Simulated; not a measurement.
# Mg2As2Sm, PBE: a self-consistent calculation at fixed positions

Program: an electronic-structure code (development build), plane waves with its own PAW datasets. The cell is a known structure type with other elements put in, then strained and with its atoms displaced. It was generated, and needn't be a real material.

## Input

Lengths are in Å, energies in eV and positions fractional. Keys for the starting density, mixing and convergence are left out.

```yaml
crystal:
  lattice:
    - [4.474164, 0.003205, -0.009211]
    - [-2.234306, 3.888528, 0.05874]
    - [-0.015346, 0.104137, 7.417692]
  atoms:
    - { symbol: Mg, position: [0.391141, 0.736778, 0.604625] }
    - { symbol: Mg, position: [0.694876, 0.382798, 0.390662] }
    - { symbol: As, position: [0.361771, 0.74404, 0.235266] }
    - { symbol: As, position: [0.615633, 0.29633, 0.739629] }
    - { symbol: Sm, position: [0.051322, 0.051481, 0.025395] }
kpoints:
  mp_grid: { grid: [5, 5, 3], shift: [0.5, 0.0, 0.0] }
magnetization:
  spin_polarized: false
scf:
  occupations: { method: fermi_dirac, width: 0.0136 }
  lower_state_search: "off"
hamiltonian:
  pseudopotentials: { kind: paw }
  xc: pbe
basis:
  ecutwfc: 420
```

## Result

- Free energy: -21803.2954 eV per cell, -4360.6591 eV per atom (its zero depends on the PAW datasets)
- Energy extrapolated to zero smearing: -21803.2939 eV per cell
- Valence electrons: 66
- k-points at the start of the run: 38
- Spin: not polarised

Electrons near each atom are the smooth valence density's integral over a sphere (radii in Å: Mg 1.40, As 1.40, Sm 1.40). The spheres may overlap, only waves up to 11 Å⁻¹ are summed, and the values aren't ionic charges.

| Atom | Electrons |
|---|---|
| Mg 1 | 8.99 |
| Mg 2 | 8.93 |
| As 3 | 14.15 |
| As 4 | 14.14 |
| Sm 5 | 13.68 |

Long-wave Fourier components of the smooth valence density, as its integral over the cell times exp(-iG·r), in electrons:

| h k l | d, Å | Re | Im |
|---|---|---|---|
| 0 0 1 | 7.415 | -0.12 | -2.40 |
| 0 1 0 | 3.889 | -0.07 | -0.42 |
| 1 0 0 | 3.881 | -14.9 | -2.16 |
| 1 -1 0 | 3.876 | -10.3 | -3.55 |
| 0 0 2 | 3.708 | -9.37 | -6.84 |
| 0 1 1 | 3.484 | 27.6 | -4.50 |
| 1 -1 -1 | 3.460 | 5.59 | 0.69 |
| 1 0 1 | 3.453 | 6.84 | -10.6 |
| 1 0 -1 | 3.424 | 24.3 | -1.46 |
| 1 -1 1 | 3.410 | 23.8 | 2.92 |
| 0 1 -1 | 3.405 | 0.81 | -2.28 |
| 0 1 2 | 2.722 | 19.7 | -8.25 |
| 1 -1 -2 | 2.703 | 5.17 | 1.91 |
| 1 0 2 | 2.695 | 6.51 | 1.17 |

This state isn't known to be the ground state.
